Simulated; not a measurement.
# BeTe, PBE: a self-consistent calculation at fixed positions

Program: an electronic-structure code (development build), plane waves with its own PAW datasets. The cell matches entry 9008838 of the Crystallography Open Database, at 1.007 times its volume per atom.

## Input

Lengths are in Å, energies in eV and positions fractional. Keys for the starting density, mixing and convergence are left out.

```yaml
crystal:
  lattice:
    - [0.0, 2.776797, 2.776797]
    - [2.776797, 0.0, 2.776797]
    - [2.776797, 2.776797, 0.0]
  atoms:
    - { symbol: Be, position: [0.0, 0.0, 0.0] }
    - { symbol: Te, position: [0.25, 0.25, 0.25] }
kpoints:
  mp_grid: { grid: [6, 6, 6], shift: [0.0, 0.0, 0.0] }
magnetization:
  spin_polarized: false
scf:
  occupations: { method: fermi_dirac }
  lower_state_search: "off"
hamiltonian:
  pseudopotentials: { kind: paw }
  xc: pbe
basis:
  ecutwfc: 420
```

## Result

- Free energy: -7073.4096 eV per cell, -3536.7048 eV per atom (its zero depends on the PAW datasets)
- Energy extrapolated to zero smearing: -7073.4096 eV per cell
- Valence electrons: 18
- k-points at the start of the run: 16
- Spin: not polarised

Electrons near each atom are the smooth valence density's integral over a sphere (radii in Å: Be 1.31, Te 1.40). The spheres may overlap, only waves up to 11 Å⁻¹ are summed, and the values aren't ionic charges.

| Atom | Electrons |
|---|---|
| Be 1 | 2.03 |
| Te 2 | 14.33 |

Long-wave Fourier components of the smooth valence density, as its integral over the cell times exp(-iG·r), in electrons:

| h k l | d, Å | Re | Im |
|---|---|---|---|
| 0 0 1 | 3.206 | 0.68 | -9.96 |
| 0 1 0 | 3.206 | 0.68 | -9.96 |
| 1 0 0 | 3.206 | 0.68 | -9.96 |
| 1 1 1 | 3.206 | 0.68 | 9.96 |
| 0 1 1 | 2.777 | -8.33 | 0.00 |
| 1 0 1 | 2.777 | -8.33 | 0.00 |
| 1 1 0 | 2.777 | -8.33 | 0.00 |
| 0 1 -1 | 1.964 | 5.84 | 0.00 |
| 1 0 -1 | 1.964 | 5.84 | 0.00 |
| 1 1 2 | 1.964 | 5.84 | 0.00 |
| 1 2 1 | 1.964 | 5.84 | 0.00 |
| 1 -1 0 | 1.964 | 5.84 | 0.00 |
| 2 1 1 | 1.964 | 5.84 | 0.00 |
| 0 1 2 | 1.675 | -0.10 | 4.55 |

This state isn't known to be the ground state.
